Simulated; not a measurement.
# Pr3Au3In3, PBE: a self-consistent calculation at fixed positions

Program: an electronic-structure code (development build), plane waves with its own PAW datasets. The cell is a known structure type with other elements put in, then strained and with its atoms displaced. It was generated, and needn't be a real material.

## Input

Lengths are in Å, energies in eV and positions fractional. Keys for the starting density, mixing and convergence are left out.

```yaml
crystal:
  lattice:
    - [3.855838, 6.670641, -0.007981]
    - [-3.813304, 6.646084, 0.000325]
    - [-0.004592, -0.002444, 4.236742]
  atoms:
    - { symbol: Pr, position: [0.584578, 0.427014, 0.49631] }
    - { symbol: Pr, position: [0.420465, 0.97497, 0.46311] }
    - { symbol: Pr, position: [0.972151, 0.617655, 0.517745] }
    - { symbol: Au, position: [0.020932, 0.978723, 0.456142] }
    - { symbol: Au, position: [0.348172, 0.34429, 0.063482] }
    - { symbol: Au, position: [0.678448, 0.669224, 0.078318] }
    - { symbol: In, position: [0.26397, 0.767976, 0.005217] }
    - { symbol: In, position: [0.765215, 0.021026, 0.950266] }
    - { symbol: In, position: [0.9895, 0.2678, 0.945407] }
kpoints:
  mp_grid: { grid: [3, 3, 4], shift: [0.0, 0.0, 0.0] }
magnetization:
  spin_polarized: false
scf:
  occupations: { method: fermi_dirac }
  lower_state_search: "off"
hamiltonian:
  pseudopotentials: { kind: paw }
  xc: pbe
basis:
  ecutwfc: 420
```

## Result

- Free energy: -77048.4948 eV per cell, -8560.9439 eV per atom (its zero depends on the PAW datasets)
- Energy extrapolated to zero smearing: -77047.8033 eV per cell
- Valence electrons: 135
- k-points at the start of the run: 19
- Spin: not polarised

Electrons near each atom are the smooth valence density's integral over a sphere (radii in Å: Pr 1.40, Au 1.40, In 1.40). The spheres may overlap, only waves up to 11 Å⁻¹ are summed, and the values aren't ionic charges.

| Atom | Electrons |
|---|---|
| Pr 1 | 10.46 |
| Pr 2 | 10.48 |
| Pr 3 | 10.46 |
| Au 4 | 18.01 |
| Au 5 | 17.87 |
| Au 6 | 18.06 |
| In 7 | 11.64 |
| In 8 | 11.55 |
| In 9 | 11.51 |

Long-wave Fourier components of the smooth valence density, as its integral over the cell times exp(-iG·r), in electrons:

| h k l | d, Å | Re | Im |
|---|---|---|---|
| 1 0 0 | 6.664 | 3.05 | 2.11 |
| 1 1 0 | 6.658 | 7.64 | -2.10 |
| 0 1 0 | 6.627 | 3.50 | 5.66 |
| 0 0 1 | 4.237 | 16.0 | -12.1 |
| 2 1 0 | 3.852 | 20.1 | -8.65 |
| 1 -1 0 | 3.834 | 22.9 | -1.70 |
| 1 2 0 | 3.831 | 28.4 | 0.35 |
| 1 0 -1 | 3.579 | -8.81 | -6.87 |
| 1 1 -1 | 3.576 | -8.38 | -1.48 |
| 1 1 1 | 3.573 | -11.3 | 3.53 |
| 0 1 1 | 3.572 | -7.59 | -2.26 |
| 1 0 1 | 3.571 | -14.8 | 8.54 |
| 0 1 -1 | 3.568 | -17.4 | -7.58 |
| 2 0 0 | 3.332 | 4.63 | 4.85 |

This state isn't known to be the ground state.
